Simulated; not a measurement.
# AuEu3Cl6, r2SCAN: a self-consistent calculation at fixed positions

Program: an electronic-structure code (development build), plane waves with its own PAW datasets. The cell is a known structure type with other elements put in, then strained and with its atoms displaced. It was generated, and needn't be a real material.

## Input

Lengths are in Å, energies in eV and positions fractional. Keys for the starting density, mixing and convergence are left out.

```yaml
crystal:
  lattice:
    - [4.290823, -4.2e-05, 0.016189]
    - [-0.1033, 6.542179, 0.037817]
    - [-1.806275, -0.102877, 8.03751]
  atoms:
    - { symbol: Au, position: [0.987516, 0.973626, 0.985182] }
    - { symbol: Eu, position: [0.388158, 0.464358, 0.245548] }
    - { symbol: Eu, position: [0.704531, 0.553261, 0.765643] }
    - { symbol: Cl, position: [0.210215, 0.286062, 0.88641] }
    - { symbol: Cl, position: [0.850337, 0.709947, 0.076799] }
    - { symbol: Cl, position: [0.50101, 0.738813, 0.44109] }
    - { symbol: Cl, position: [0.478056, 0.2464, 0.541357] }
    - { symbol: Cl, position: [0.108157, 0.792218, 0.79825] }
    - { symbol: Cl, position: [0.89816, 0.246018, 0.219252] }
    - { symbol: Eu, position: [0.935075, 0.01598, 0.474069] }
kpoints:
  mp_grid: { grid: [4, 3, 3], shift: [0.5, 0.0, 0.5] }
magnetization:
  spin_polarized: false
scf:
  occupations: { method: gaussian, width: 0.0174 }
  lower_state_search: standard
hamiltonian:
  pseudopotentials: { kind: paw }
  xc: r2scan
basis:
  ecutwfc: 500
```

## Result

- Free energy: -45995.0844 eV per cell, -4599.5084 eV per atom (its zero depends on the PAW datasets)
- Energy extrapolated to zero smearing: -45995.0821 eV per cell
- Valence electrons: 112
- k-points at the start of the run: 18
- Spin: not polarised

Electrons near each atom are the smooth valence density's integral over a sphere (radii in Å: Au 1.40, Eu 1.40, Cl 1.28). The spheres may overlap, only waves up to 11 Å⁻¹ are summed, and the values aren't ionic charges.

| Atom | Electrons |
|---|---|
| Au 1 | 18.55 |
| Eu 2 | 15.06 |
| Eu 3 | 15.07 |
| Cl 4 | 6.32 |
| Cl 5 | 6.77 |
| Cl 6 | 6.46 |
| Cl 7 | 6.40 |
| Cl 8 | 6.79 |
| Cl 9 | 6.47 |
| Eu 10 | 14.97 |

Long-wave Fourier components of the smooth valence density, as its integral over the cell times exp(-iG·r), in electrons:

| h k l | d, Å | Re | Im |
|---|---|---|---|
| 0 0 1 | 8.045 | 5.81 | -0.55 |
| 0 1 0 | 6.542 | 1.74 | 2.60 |
| 0 1 -1 | 5.093 | 8.33 | 4.68 |
| 0 1 1 | 5.059 | -9.67 | 6.65 |
| 1 0 0 | 4.189 | 15.1 | 8.29 |
| 1 0 -1 | 4.095 | 25.2 | -7.67 |
| 0 0 2 | 4.022 | 4.34 | 10.8 |
| 1 -1 0 | 3.555 | 42.3 | -1.43 |
| 1 1 0 | 3.501 | 26.6 | 4.98 |
| 1 -1 -1 | 3.492 | -13.9 | -7.22 |
| 1 1 -1 | 3.451 | -14.5 | 8.48 |
| 0 1 -2 | 3.437 | 44.0 | -2.94 |
| 1 0 1 | 3.425 | 7.42 | 2.37 |
| 0 1 2 | 3.416 | 39.3 | 6.29 |

This state isn't known to be the ground state.
